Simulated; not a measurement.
# H4PtNa2Al2Ti6, PBE: a self-consistent calculation at fixed positions

Program: an electronic-structure code (development build), plane waves with its own PAW datasets. The cell is a stack of two films. It was generated, and needn't be a real material.

## Input

Lengths are in Å, energies in eV and positions fractional. Keys for the starting density, mixing and convergence are left out.

```yaml
crystal:
  lattice:
    - [5.660932, 0.001878, 0.019672]
    - [-2.708087, 4.755247, -0.018217]
    - [0.036114, -0.018408, 10.260986]
  atoms:
    - { symbol: H, position: [0.258749, 0.696487, 0.035123] }
    - { symbol: H, position: [0.877069, 0.308377, 0.051871] }
    - { symbol: H, position: [0.665589, 0.549756, 0.234943] }
    - { symbol: H, position: [0.071809, 0.983845, 0.242631] }
    - { symbol: Pt, position: [0.785201, 0.832604, 0.340182] }
    - { symbol: Na, position: [0.1281, 0.484178, 0.220848] }
    - { symbol: Na, position: [0.858057, 0.819192, 0.079047] }
    - { symbol: Al, position: [0.422222, 0.948, 0.551615] }
    - { symbol: Al, position: [0.153558, 0.248654, 0.839822] }
    - { symbol: Ti, position: [0.465344, 0.378244, 0.550135] }
    - { symbol: Ti, position: [0.665679, 0.275089, 0.827904] }
    - { symbol: Ti, position: [0.974465, 0.42337, 0.533882] }
    - { symbol: Ti, position: [0.141244, 0.780527, 0.813664] }
    - { symbol: Ti, position: [0.940438, 0.888933, 0.55316] }
    - { symbol: Ti, position: [0.646386, 0.751749, 0.816454] }
kpoints:
  mp_grid: { grid: [4, 4, 2], shift: [0.0, 0.5, 0.5] }
magnetization:
  spin_polarized: false
scf:
  occupations: { method: fermi_dirac }
  lower_state_search: "off"
hamiltonian:
  pseudopotentials: { kind: paw }
  xc: pbe
basis:
  ecutwfc: 420
```

## Result

- Free energy: -31626.6743 eV per cell, -2108.4450 eV per atom (its zero depends on the PAW datasets)
- Energy extrapolated to zero smearing: -31626.4195 eV per cell
- Valence electrons: 118
- k-points at the start of the run: 16
- Spin: not polarised

Electrons near each atom are the smooth valence density's integral over a sphere (radii in Å: H 0.66, Pt 1.40, Na 1.40, Al 1.40, Ti 1.40). The spheres may overlap, only waves up to 11 Å⁻¹ are summed, and the values aren't ionic charges.

| Atom | Electrons |
|---|---|
| H 1 | 0.55 |
| H 2 | 0.55 |
| H 3 | 0.65 |
| H 4 | 0.65 |
| Pt 5 | 17.06 |
| Na 6 | 8.24 |
| Na 7 | 8.43 |
| Al 8 | 2.31 |
| Al 9 | 2.10 |
| Ti 10 | 10.92 |
| Ti 11 | 10.77 |
| Ti 12 | 10.75 |
| Ti 13 | 10.84 |
| Ti 14 | 11.17 |
| Ti 15 | 10.83 |

Long-wave Fourier components of the smooth valence density, as its integral over the cell times exp(-iG·r), in electrons:

| h k l | d, Å | Re | Im |
|---|---|---|---|
| 0 0 1 | 10.261 | -17.4 | 14.1 |
| 0 0 2 | 5.130 | -3.32 | 9.96 |
| 1 0 0 | 4.920 | 18.4 | 24.4 |
| 1 -1 0 | 4.809 | 18.5 | -4.00 |
| 0 1 0 | 4.756 | -3.70 | 22.7 |
| 1 0 1 | 4.444 | -2.28 | -14.4 |
| 1 0 -1 | 4.429 | -7.66 | 9.90 |
| 1 -1 1 | 4.367 | 4.37 | -12.3 |
| 1 -1 -1 | 4.341 | -26.4 | 12.0 |
| 0 1 -1 | 4.321 | -2.82 | 6.39 |
| 0 1 1 | 4.309 | 9.61 | 5.27 |
| 1 0 2 | 3.559 | -7.59 | -8.88 |
| 1 0 -2 | 3.543 | 17.3 | 9.28 |
| 1 -1 2 | 3.522 | 5.64 | -7.14 |

This state isn't known to be the ground state.
